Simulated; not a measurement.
# SmO6MoCsBa, r2SCAN: a self-consistent calculation at fixed positions

Program: an electronic-structure code (development build), plane waves with its own PAW datasets. The cell is a crystal's, with a point defect. It was generated, and needn't be a real material.

## Input

Lengths are in Å, energies in eV and positions fractional. Keys for the starting density, mixing and convergence are left out.

```yaml
crystal:
  lattice:
    - [0.127927, 6.099904, -0.0491]
    - [6.37533, 0.127927, 0.081164]
    - [3.194035, 3.148756, -4.511423]
  atoms:
    - { symbol: Sm, position: [0.504613, 0.501714, 0.991884] }
    - { symbol: O, position: [0.226109, 0.215683, 0.542315] }
    - { symbol: O, position: [0.776699, 0.769863, 0.459516] }
    - { symbol: Mo, position: [0.994783, 0.007313, 0.998581] }
    - { symbol: Cs, position: [0.75711, 0.235691, 0.482885] }
    - { symbol: Ba, position: [0.261933, 0.751491, 0.489119] }
    - { symbol: O, position: [0.227759, 0.235482, 0.00182] }
    - { symbol: O, position: [0.249305, 0.754875, 0.992844] }
    - { symbol: O, position: [0.768951, 0.757773, 0.999251] }
    - { symbol: O, position: [0.765301, 0.232624, 0.004305] }
kpoints:
  mp_grid: { grid: [4, 4, 4], shift: [0.5, 0.0, 0.5] }
magnetization:
  spin_polarized: false
scf:
  occupations: { method: fermi_dirac, width: 0.0156 }
  lower_state_search: standard
hamiltonian:
  pseudopotentials: { kind: paw }
  xc: r2scan
total_charge: 2
basis:
  ecutwfc: 500
```

## Result

- Free energy: -28306.3788 eV per cell, -2830.6379 eV per atom (its zero depends on the PAW datasets)
- Energy extrapolated to zero smearing: -28306.3698 eV per cell
- Valence electrons: 83
- k-points at the start of the run: 32
- Spin: not polarised

Electrons near each atom are the smooth valence density's integral over a sphere (radii in Å: Sm 1.40, O 0.95, Mo 1.40, Cs 1.40, Ba 1.40). The spheres may overlap, only waves up to 11 Å⁻¹ are summed, and the values aren't ionic charges.

| Atom | Electrons |
|---|---|
| Sm 1 | 13.46 |
| O 2 | 5.49 |
| O 3 | 5.51 |
| Mo 4 | 12.33 |
| Cs 5 | 6.66 |
| Ba 6 | 7.20 |
| O 7 | 5.50 |
| O 8 | 5.50 |
| O 9 | 5.48 |
| O 10 | 5.58 |

Long-wave Fourier components of the smooth valence density, as its integral over the cell times exp(-iG·r), in electrons:

| h k l | d, Å | Re | Im |
|---|---|---|---|
| 0 1 0 | 5.274 | 2.50 | 0.27 |
| 0 1 1 | 5.147 | -0.27 | -1.35 |
| 1 0 1 | 5.095 | 2.29 | 0.56 |
| 1 0 0 | 5.018 | 1.98 | 0.25 |
| 0 0 1 | 4.526 | 21.3 | -0.17 |
| 1 1 1 | 4.498 | 21.2 | -0.57 |
| 1 -1 0 | 4.316 | 20.9 | 1.86 |
| 1 1 0 | 3.200 | 15.4 | -1.32 |
| 0 2 1 | 3.185 | 14.6 | 0.31 |
| 1 1 2 | 3.181 | 14.8 | 1.29 |
| 1 -1 1 | 3.170 | 15.0 | 2.05 |
| 1 -1 -1 | 3.079 | 14.1 | -0.05 |
| 2 0 1 | 3.048 | 14.0 | 0.68 |
| 0 1 -1 | 2.755 | -3.28 | -0.49 |

This state isn't known to be the ground state.
